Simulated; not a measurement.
# Bi2O9PbNb2, r2SCAN: a self-consistent calculation at fixed positions

Program: an electronic-structure code (development build), plane waves with its own PAW datasets. The cell is a slab in vacuum. It was generated, and needn't be a real material.

## Input

Lengths are in Å, energies in eV and positions fractional. Keys for the starting density, mixing and convergence are left out.

```yaml
crystal:
  lattice:
    - [13.169994, 0.0, 0.0]
    - [0.57204, 3.799315, 0.0]
    - [0.0, 0.0, 16.708597]
  atoms:
    - { symbol: Bi, position: [0.373467, 0.80625, 0.170123] }
    - { symbol: Bi, position: [0.583189, 0.181745, 0.089263] }
    - { symbol: O, position: [0.470022, 0.228428, 0.18194] }
    - { symbol: O, position: [0.993016, 0.519012, 0.016833] }
    - { symbol: Pb, position: [0.985587, 0.027559, 0.130262] }
    - { symbol: O, position: [0.158611, 0.432648, 0.141375] }
    - { symbol: O, position: [0.787318, 0.086026, 0.222757] }
    - { symbol: Nb, position: [0.769901, 0.609053, 0.21519] }
    - { symbol: Nb, position: [0.166115, 0.39531, 0.027882] }
    - { symbol: O, position: [0.610606, 0.690346, 0.197873] }
    - { symbol: O, position: [0.332063, 0.371471, 0.042338] }
    - { symbol: O, position: [0.800748, 0.618078, 0.093299] }
    - { symbol: O, position: [0.173786, 0.926997, 0.032603] }
    - { symbol: O, position: [0.480664, 0.75944, 0.075289] }
kpoints:
  mp_grid: { grid: [2, 5, 1], shift: [0.5, 0.5, 0.0] }
magnetization:
  spin_polarized: false
scf:
  occupations: { method: gaussian, width: 0.2323 }
  lower_state_search: "off"
hamiltonian:
  pseudopotentials: { kind: paw }
  xc: r2scan
basis:
  ecutwfc: 500
```

## Result

- Free energy: -50980.8283 eV per cell, -3641.4877 eV per atom (its zero depends on the PAW datasets)
- Energy extrapolated to zero smearing: -50980.8009 eV per cell
- Valence electrons: 124
- k-points at the start of the run: 5
- Spin: not polarised

Electrons near each atom are the smooth valence density's integral over a sphere (radii in Å: Bi 1.40, O 0.95, Pb 1.40, Nb 1.40). The spheres may overlap, only waves up to 11 Å⁻¹ are summed, and the values aren't ionic charges.

| Atom | Electrons |
|---|---|
| Bi 1 | 12.60 |
| Bi 2 | 12.57 |
| O 3 | 5.66 |
| O 4 | 5.45 |
| Pb 5 | 11.69 |
| O 6 | 5.61 |
| O 7 | 5.79 |
| Nb 8 | 11.54 |
| Nb 9 | 11.85 |
| O 10 | 5.51 |
| O 11 | 5.46 |
| O 12 | 5.43 |
| O 13 | 5.84 |
| O 14 | 5.63 |

Long-wave Fourier components of the smooth valence density, as its integral over the cell times exp(-iG·r), in electrons:

| h k l | d, Å | Re | Im |
|---|---|---|---|
| 0 0 1 | 16.709 | 81.1 | -75.9 |
| 1 0 0 | 13.023 | -5.47 | -2.18 |
| 1 0 1 | 10.272 | 11.0 | -2.87 |
| 1 0 -1 | 10.272 | -9.50 | -23.0 |
| 0 0 2 | 8.354 | 5.07 | -77.4 |
| 1 0 2 | 7.032 | 10.6 | -16.2 |
| 1 0 -2 | 7.032 | 12.7 | -33.6 |
| 2 0 0 | 6.512 | 1.34 | -3.34 |
| 2 0 1 | 6.067 | 11.6 | -7.32 |
| 2 0 -1 | 6.067 | 1.18 | -10.2 |
| 0 0 3 | 5.569 | -23.4 | -28.3 |
| 2 0 2 | 5.136 | 7.87 | -25.0 |
| 2 0 -2 | 5.136 | 8.79 | -7.21 |
| 1 0 3 | 5.121 | -1.48 | -16.1 |

This state isn't known to be the ground state.
